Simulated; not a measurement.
# Ag2Sn2Dy2, PBE: a self-consistent calculation at fixed positions

Program: an electronic-structure code (development build), plane waves with its own PAW datasets. The cell is strained, with displaced atoms. It was generated, and needn't be a real material.

## Input

Lengths are in Å, energies in eV and positions fractional. Keys for the starting density, mixing and convergence are left out.

```yaml
crystal:
  lattice:
    - [4.683978, 0.035296, -0.019198]
    - [-2.311422, 3.938618, -0.071035]
    - [-0.030106, -0.146014, 7.220859]
  atoms:
    - { symbol: Ag, position: [0.704551, 0.327038, 0.317592] }
    - { symbol: Ag, position: [0.346246, 0.616487, 0.792519] }
    - { symbol: Sn, position: [0.65066, 0.339674, 0.727806] }
    - { symbol: Sn, position: [0.345226, 0.696917, 0.245102] }
    - { symbol: Dy, position: [0.048793, 0.920959, 0.95799] }
    - { symbol: Dy, position: [0.028571, 0.991034, 0.452166] }
kpoints:
  mp_grid: { grid: [5, 5, 3], shift: [0.5, 0.0, 0.0] }
magnetization:
  spin_polarized: true
scf:
  occupations: { method: fermi_dirac }
hamiltonian:
  pseudopotentials: { kind: paw }
  xc: pbe
basis:
  ecutwfc: 420
```

## Result

- Free energy: -48441.0391 eV per cell, -8073.5065 eV per atom (its zero depends on the PAW datasets)
- Energy extrapolated to zero smearing: -48440.8661 eV per cell
- Valence electrons: 106
- k-points at the start of the run: 38
- Spin: collinear
- Total spin moment of the cell: about 9.5 μB

Electrons near each atom are the smooth valence density's integral over a sphere (radii in Å: Ag 1.40, Sn 1.40, Dy 1.40). The spheres may overlap, only waves up to 11 Å⁻¹ are summed, and the values aren't ionic charges. The spin moments are the program's own, from other spheres that don't overlap.

| Atom | Electrons | Spin moment, μB |
|---|---|---|
| Ag 1 | 18.37 | 0.00 |
| Ag 2 | 18.38 | 0.00 |
| Sn 3 | 12.59 | -0.01 |
| Sn 4 | 12.54 | -0.01 |
| Dy 5 | 17.93 | 4.64 |
| Dy 6 | 17.94 | 4.67 |

Long-wave Fourier components of the smooth valence density, as the integral over the cell of the density times exp(-iG·r), in electrons:

| h k l | d, Å | Re | Im |
|---|---|---|---|
| 0 0 1 | 7.216 | -3.78 | 0.18 |
| 1 0 0 | 4.056 | 4.69 | -5.36 |
| 1 -1 0 | 4.003 | 2.45 | -11.1 |
| 0 1 0 | 3.954 | 1.28 | 5.75 |
| 0 0 2 | 3.608 | -16.2 | 29.9 |
| 1 0 -1 | 3.578 | -8.75 | -6.79 |
| 0 1 -1 | 3.528 | 4.29 | 21.5 |
| 1 -1 1 | 3.522 | -4.25 | 10.6 |
| 1 0 1 | 3.495 | 8.37 | -16.3 |
| 1 -1 -1 | 3.480 | 4.95 | -5.49 |
| 0 1 1 | 3.409 | -6.16 | 7.55 |
| 1 0 -2 | 2.734 | 34.7 | -11.4 |
| 0 1 -2 | 2.720 | 36.5 | -0.08 |
| 1 -1 2 | 2.699 | 34.4 | -8.76 |

This state isn't known to be the ground state. An open f shell has many self-consistent states, and a run often ends in a higher one.
